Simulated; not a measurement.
# Ni2O2Cl2H2, PBE with spin-orbit coupling: a self-consistent calculation at fixed positions

Program: an electronic-structure code (development build), plane waves with its own PAW datasets. The cell is a known structure type with other elements put in, at an estimated volume. It was generated, and needn't be a real material.

## Input

Lengths are in Å, energies in eV and positions fractional. Keys for the starting density, mixing and convergence are left out.

```yaml
crystal:
  lattice:
    - [3.371419, 0.0, 0.0]
    - [-1.68571, 2.919735, 0.0]
    - [0.0, 0.0, 9.411511]
  atoms:
    - { symbol: Ni, position: [0.3333, 0.6667, 0.00791], spin: 2, spin_axis: [0.0, 0.0, 1.0] }
    - { symbol: Ni, position: [0.6666, 0.3333, 0.50791], spin: -2, spin_axis: [0.0, 0.0, 1.0] }
    - { symbol: O, position: [0.0, 0.0, 0.0892] }
    - { symbol: O, position: [0.0, 0.0, 0.5892] }
    - { symbol: Cl, position: [0.3333, 0.6667, 0.3433] }
    - { symbol: Cl, position: [0.6666, 0.3333, 0.8433] }
    - { symbol: H, position: [0.0, 0.0, 0.18] }
    - { symbol: H, position: [0.0, 0.0, 0.68] }
kpoints:
  mp_grid: { grid: [6, 6, 2], shift: [0.0, 0.0, 0.5] }
magnetization:
  noncollinear: true
  spin_orbit: true
scf:
  occupations: { method: fermi_dirac, width: 0.1145 }
hamiltonian:
  pseudopotentials: { kind: paw_fr }
  xc: pbe
basis:
  ecutwfc: 420
```

## Result

- Free energy: -15005.4775 eV per cell, -1875.6847 eV per atom (its zero depends on the PAW datasets)
- Energy extrapolated to zero smearing: -15005.4732 eV per cell
- Valence electrons: 64
- k-points at the start of the run: 42
- Spin: spinor wavefunctions
- Total spin moment of the cell: about (0.0, 0.0, 0.0) μB

Electrons near each atom are the smooth valence density's integral over a sphere (radii in Å: Ni 1.38, O 0.95, Cl 1.28, H 0.66). The spheres may overlap, only waves up to 11 Å⁻¹ are summed, and the values aren't ionic charges. The spin moments are the program's own, under a smooth weight round each atom that overlaps its neighbours', so an atom can show some of a neighbour's spin and they needn't add up to the total.

| Atom | Electrons | Spin moment (x, y, z), μB |
|---|---|---|
| Ni 1 | 17.30 | 0.00, 0.00, 1.52 |
| Ni 2 | 17.30 | 0.00, 0.00, -1.52 |
| O 3 | 5.95 | 0.00, 0.00, 0.27 |
| O 4 | 5.95 | 0.00, 0.00, -0.27 |
| Cl 5 | 6.27 | 0.00, 0.00, -0.18 |
| Cl 6 | 6.27 | 0.00, 0.00, 0.18 |
| H 7 | 1.40 | 0.00, 0.00, 0.12 |
| H 8 | 1.40 | 0.00, 0.00, -0.12 |

Long-wave Fourier components of the smooth valence density, as the integral over the cell of the density times exp(-iG·r), in electrons:

| h k l | d, Å | Re | Im |
|---|---|---|---|
| 0 0 2 | 4.706 | 30.9 | -4.14 |
| 0 1 0 | 2.920 | -6.85 | 0.00 |
| 1 0 0 | 2.920 | -6.86 | -0.01 |
| 1 -1 0 | 2.920 | -6.86 | -0.01 |
| 0 1 1 | 2.789 | 5.63 | 19.5 |
| 0 1 -1 | 2.789 | -5.63 | 19.5 |
| 1 0 1 | 2.789 | -5.62 | -19.5 |
| 1 0 -1 | 2.789 | 5.63 | -19.5 |
| 1 -1 1 | 2.789 | 5.62 | 19.5 |
| 1 -1 -1 | 2.789 | -5.63 | 19.5 |
| 0 1 2 | 2.481 | -8.31 | -8.82 |
| 0 1 -2 | 2.481 | -8.31 | 8.82 |
| 1 0 2 | 2.481 | -8.32 | -8.82 |
| 1 0 -2 | 2.481 | -8.32 | 8.82 |

This state isn't known to be the ground state.
